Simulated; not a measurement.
# Ho2OsSi2, PBE +U with spin-orbit coupling: a self-consistent calculation at fixed positions

Program: an electronic-structure code (development build), plane waves with its own PAW datasets. The cell is a known structure type with other elements put in, at an estimated volume. It was generated, and needn't be a real material.

## Input

Lengths are in Å, energies in eV and positions fractional. Keys for the starting density, mixing and convergence are left out.

```yaml
crystal:
  lattice:
    - [0.0, 0.0, 4.022915]
    - [4.289975, -2.866652, 2.011457]
    - [4.289975, 2.866652, -2.011457]
  atoms:
    - { symbol: Ho, position: [0.5, 0.71231, 0.71231] }
    - { symbol: Ho, position: [0.5, 0.28769, 0.28769] }
    - { symbol: Os, position: [0.0, 0.0, 0.0] }
    - { symbol: Si, position: [0.7896, 0.7104, 0.2896] }
    - { symbol: Si, position: [0.2104, 0.2896, 0.7104] }
kpoints:
  mp_grid: { grid: [6, 4, 4], shift: [0.5, 0.0, 0.0] }
magnetization:
  noncollinear: true
  spin_orbit: true
scf:
  occupations: { method: fermi_dirac, width: 0.0239 }
hamiltonian:
  pseudopotentials: { kind: paw_fr }
  xc: pbe
  hubbard:
    projectors: all-electron-ortho-atomic
    sites: [{ species: Ho, l: f, u: 1.71, j: 0.45 }]
basis:
  ecutwfc: 420
```

## Result

- Free energy: -35348.7330 eV per cell, -7069.7466 eV per atom (its zero depends on the PAW datasets)
- Energy extrapolated to zero smearing: -35348.7189 eV per cell
- Valence electrons: 66
- k-points at the start of the run: 30
- Spin: spinor wavefunctions, with every site's spin moment under 0.01 μB

Electrons near each atom are the smooth valence density's integral over a sphere (radii in Å: Ho 1.40, Os 1.40, Si 1.40). The spheres may overlap, only waves up to 11 Å⁻¹ are summed, and the values aren't ionic charges.

| Atom | Electrons |
|---|---|
| Ho 1 | 18.95 |
| Ho 2 | 18.95 |
| Os 3 | 14.70 |
| Si 4 | 3.56 |
| Si 5 | 3.56 |

Eigenvalues of the Hubbard occupation matrices (spin and orbital together):

- Ho 1 4f: 0.03 0.03 0.23 0.23 0.98 0.98 0.99 0.99 1.00 1.00 1.00 1.00 1.00 1.00
- Ho 2 4f: 0.03 0.03 0.23 0.23 0.98 0.98 0.99 0.99 1.00 1.00 1.00 1.00 1.00 1.00

Long-wave Fourier components of the smooth valence density, as its integral over the cell times exp(-iG·r), in electrons:

| h k l | d, Å | Re | Im |
|---|---|---|---|
| 0 0 1 | 4.767 | 3.43 | 0.00 |
| 0 1 0 | 4.767 | 3.43 | 0.00 |
| 0 1 1 | 4.290 | -12.9 | 0.00 |
| 1 0 -1 | 3.642 | 14.5 | 0.00 |
| 1 1 0 | 3.642 | 14.5 | 0.00 |
| 1 0 0 | 3.293 | -18.0 | 0.00 |
| 1 1 -1 | 3.293 | -18.0 | 0.00 |
| 0 1 -1 | 2.867 | 33.1 | 0.00 |
| 1 0 -2 | 2.612 | 29.7 | 0.00 |
| 1 2 0 | 2.612 | 29.7 | 0.00 |
| 1 1 1 | 2.612 | 29.7 | 0.00 |
| 1 -1 -1 | 2.612 | 29.7 | 0.00 |
| 0 1 2 | 2.559 | 22.8 | 0.00 |
| 0 2 1 | 2.559 | 22.8 | 0.00 |

A later search on this cell and these settings reached a state 1163 meV per atom lower, so the state above isn't the ground state. An open f shell has many self-consistent states, and a run often ends in a higher one.
